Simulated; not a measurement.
# La2S4Ti2O2, r2SCAN with spin-orbit coupling: a self-consistent calculation at fixed positions

Program: an electronic-structure code (development build), plane waves with its own PAW datasets. The cell is a known structure type with other elements put in, at an estimated volume. It was generated, and needn't be a real material.

## Input

Lengths are in Å, energies in eV and positions fractional. Keys for the starting density, mixing and convergence are left out.

```yaml
crystal:
  lattice:
    - [0.0, 3.724427, 0.0]
    - [5.612904, -1.862214, 0.0]
    - [0.027058, 0.0, -8.086111]
  atoms:
    - { symbol: La, position: [0.23032, 0.46064, 0.80207] }
    - { symbol: La, position: [0.76968, 0.53936, 0.19793] }
    - { symbol: S, position: [0.95307, 0.90614, 0.80056] }
    - { symbol: S, position: [0.04693, 0.09386, 0.19944] }
    - { symbol: S, position: [0.64068, 0.28136, 0.53517] }
    - { symbol: S, position: [0.35932, 0.71864, 0.46483] }
    - { symbol: Ti, position: [0.5, 0.0, 0.0] }
    - { symbol: Ti, position: [0.0, 0.0, 0.5] }
    - { symbol: O, position: [0.6629, 0.3258, 0.9418] }
    - { symbol: O, position: [0.3371, 0.6742, 0.0582] }
kpoints:
  mp_grid: { grid: [5, 3, 3], shift: [0.5, 0.0, 0.0] }
magnetization:
  noncollinear: true
  spin_orbit: true
scf:
  occupations: { method: fermi_dirac }
hamiltonian:
  pseudopotentials: { kind: paw_fr }
  xc: r2scan
basis:
  ecutwfc: 500
```

## Result

- Free energy: -22287.6190 eV per cell, -2228.7619 eV per atom (its zero depends on the PAW datasets)
- Energy extrapolated to zero smearing: -22287.5359 eV per cell
- Valence electrons: 82
- k-points at the start of the run: 23
- Spin: spinor wavefunctions, with every site's spin moment under 0.01 μB

Electrons near each atom are the smooth valence density's integral over a sphere (radii in Å: La 1.40, S 1.32, Ti 1.40, O 0.95). The spheres may overlap, only waves up to 11 Å⁻¹ are summed, and the values aren't ionic charges.

| Atom | Electrons |
|---|---|
| La 1 | 8.29 |
| La 2 | 8.29 |
| S 3 | 5.51 |
| S 4 | 5.51 |
| S 5 | 5.48 |
| S 6 | 5.48 |
| Ti 7 | 11.51 |
| Ti 8 | 10.96 |
| O 9 | 5.85 |
| O 10 | 5.85 |

Long-wave Fourier components of the smooth valence density, as its integral over the cell times exp(-iG·r), in electrons:

| h k l | d, Å | Re | Im |
|---|---|---|---|
| 0 0 1 | 8.086 | 9.55 | 0.00 |
| 0 1 0 | 5.613 | 5.88 | 0.00 |
| 0 1 1 | 4.618 | -1.05 | 0.00 |
| 0 1 -1 | 4.604 | -8.83 | 0.00 |
| 0 0 2 | 4.043 | 16.5 | 0.00 |
| 1 0 0 | 3.535 | -1.75 | 0.00 |
| 1 -1 0 | 3.535 | -1.75 | 0.00 |
| 0 1 2 | 3.286 | 16.4 | 0.00 |
| 0 1 -2 | 3.275 | 11.7 | 0.00 |
| 1 0 1 | 3.240 | -11.1 | 0.00 |
| 1 -1 -1 | 3.240 | -11.1 | 0.00 |
| 1 0 -1 | 3.238 | -16.9 | 0.00 |
| 1 -1 1 | 3.238 | -16.9 | 0.00 |
| 0 2 0 | 2.806 | 12.4 | 0.00 |

A later search on this cell and these settings reached a state 27 meV per atom lower, so the state above isn't the ground state.
